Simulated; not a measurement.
# Sn4Ni4Y4, r2SCAN: a self-consistent calculation at fixed positions

Program: an electronic-structure code (development build), plane waves with its own PAW datasets. The cell is strained, with displaced atoms. It was generated, and needn't be a real material.

## Input

Lengths are in Å, energies in eV and positions fractional. Keys for the starting density, mixing and convergence are left out.

```yaml
crystal:
  lattice:
    - [7.41169, -0.200207, 0.271885]
    - [-0.12481, 4.493775, -0.050142]
    - [0.292462, -0.086519, 7.99905]
  atoms:
    - { symbol: Sn, position: [0.289872, 0.255907, 0.401306] }
    - { symbol: Sn, position: [0.186533, 0.746928, 0.909598] }
    - { symbol: Sn, position: [0.796873, 0.254237, 0.081749] }
    - { symbol: Sn, position: [0.694913, 0.758104, 0.59894] }
    - { symbol: Ni, position: [0.201353, 0.257045, 0.072299] }
    - { symbol: Ni, position: [0.30532, 0.737676, 0.576247] }
    - { symbol: Ni, position: [0.708911, 0.256536, 0.405532] }
    - { symbol: Ni, position: [0.800958, 0.75932, 0.908791] }
    - { symbol: "Y", position: [0.00856, 0.281649, 0.708255] }
    - { symbol: "Y", position: [0.513785, 0.743574, 0.204718] }
    - { symbol: "Y", position: [0.483515, 0.255631, 0.800004] }
    - { symbol: "Y", position: [0.993875, 0.756649, 0.291942] }
kpoints:
  mp_grid: { grid: [3, 4, 3], shift: [0.5, 0.0, 0.5] }
magnetization:
  spin_polarized: false
scf:
  occupations: { method: fermi_dirac }
  lower_state_search: "off"
hamiltonian:
  pseudopotentials: { kind: paw }
  xc: r2scan
basis:
  ecutwfc: 500
```

## Result

- Free energy: -62982.0914 eV per cell, -5248.5076 eV per atom (its zero depends on the PAW datasets)
- Energy extrapolated to zero smearing: -62981.9821 eV per cell
- Valence electrons: 172
- k-points at the start of the run: 19
- Spin: not polarised

Electrons near each atom are the smooth valence density's integral over a sphere (radii in Å: Sn 1.40, Ni 1.38, Y 1.40). The spheres may overlap, only waves up to 11 Å⁻¹ are summed, and the values aren't ionic charges.

| Atom | Electrons |
|---|---|
| Sn 1 | 12.42 |
| Sn 2 | 12.45 |
| Sn 3 | 12.44 |
| Sn 4 | 12.39 |
| Ni 5 | 17.54 |
| Ni 6 | 17.49 |
| Ni 7 | 17.45 |
| Ni 8 | 17.55 |
| Y 9 | 8.79 |
| Y 10 | 8.78 |
| Y 11 | 8.77 |
| Y 12 | 8.77 |

Long-wave Fourier components of the smooth valence density, as its integral over the cell times exp(-iG·r), in electrons:

| h k l | d, Å | Re | Im |
|---|---|---|---|
| 0 0 1 | 7.982 | 2.16 | 0.63 |
| 1 0 0 | 7.389 | 1.56 | 0.17 |
| 1 0 1 | 5.629 | 21.7 | 1.13 |
| 1 0 -1 | 5.237 | 18.9 | -0.18 |
| 0 1 0 | 4.488 | -3.75 | 0.09 |
| 0 0 2 | 3.991 | 23.0 | 4.44 |
| 0 1 -1 | 3.944 | 27.9 | -1.85 |
| 1 -1 0 | 3.930 | 2.06 | 3.75 |
| 0 1 1 | 3.881 | -25.2 | -2.67 |
| 1 1 0 | 3.748 | -2.25 | 1.91 |
| 2 0 0 | 3.694 | -53.9 | -0.50 |
| 1 0 2 | 3.623 | -14.4 | -1.62 |
| 1 -1 1 | 3.606 | 17.5 | -1.26 |
| 1 -1 -1 | 3.452 | 20.2 | -4.19 |

This state isn't known to be the ground state.
